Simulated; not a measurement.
# Hg2Nd, r2SCAN: a self-consistent calculation at fixed positions

Program: an electronic-structure code (development build), plane waves with its own PAW datasets. The cell is a known structure type with other elements put in, at an estimated volume. It was generated, and needn't be a real material.

## Input

Lengths are in Å, energies in eV and positions fractional. Keys for the starting density, mixing and convergence are left out.

```yaml
crystal:
  lattice:
    - [2.41122319, 4.17636039, 0.0]
    - [-2.41122319, 4.17636039, 0.0]
    - [0.0, 0.0, 3.47802426]
  atoms:
    - { symbol: Hg, position: [0.3333, 0.3334, 0.5] }
    - { symbol: Hg, position: [0.6666, 0.6667, 0.5] }
    - { symbol: Nd, position: [0.0, 0.0, 0.0] }
kpoints:
  mp_grid: { grid: [4, 4, 5], shift: [0.0, 0.0, 0.0] }
magnetization:
  spin_polarized: false
scf:
  occupations: { method: fermi_dirac }
  lower_state_search: standard
hamiltonian:
  pseudopotentials: { kind: paw }
  xc: r2scan
basis:
  ecutwfc: 500
```

## Result

- Free energy: -34999.5300 eV per cell, -11666.5100 eV per atom (its zero depends on the PAW datasets)
- Energy extrapolated to zero smearing: -34999.3425 eV per cell
- Valence electrons: 54
- k-points at the start of the run: 42 (the crystal's symmetry wasn't imposed)
- Spin: not polarised

Electrons near each atom are the smooth valence density's integral over a sphere (radii in Å: Hg 1.40, Nd 1.40). The spheres may overlap, only waves up to 11 Å⁻¹ are summed, and the values aren't ionic charges.

| Atom | Electrons |
|---|---|
| Hg 1 | 18.78 |
| Hg 2 | 18.78 |
| Nd 3 | 11.54 |

Long-wave Fourier components of the smooth valence density, as its integral over the cell times exp(-iG·r), in electrons:

| h k l | d, Å | Re | Im |
|---|---|---|---|
| 0 1 0 | 4.176 | -6.45 | 0.00 |
| 1 0 0 | 4.176 | -6.45 | 0.00 |
| 1 1 0 | 4.176 | -6.44 | 0.00 |
| 0 0 1 | 3.478 | -20.3 | 0.00 |
| 0 1 1 | 2.673 | 16.8 | 0.00 |
| 0 1 -1 | 2.673 | 16.8 | 0.00 |
| 1 0 1 | 2.673 | 16.8 | 0.00 |
| 1 0 -1 | 2.673 | 16.8 | 0.00 |
| 1 1 1 | 2.673 | 16.8 | 0.00 |
| 1 1 -1 | 2.673 | 16.8 | 0.00 |
| 1 -1 0 | 2.411 | 24.7 | 0.01 |
| 1 2 0 | 2.411 | 24.7 | -0.01 |
| 2 1 0 | 2.411 | 24.7 | 0.01 |
| 0 2 0 | 2.088 | -4.72 | 0.01 |

This state isn't known to be the ground state.
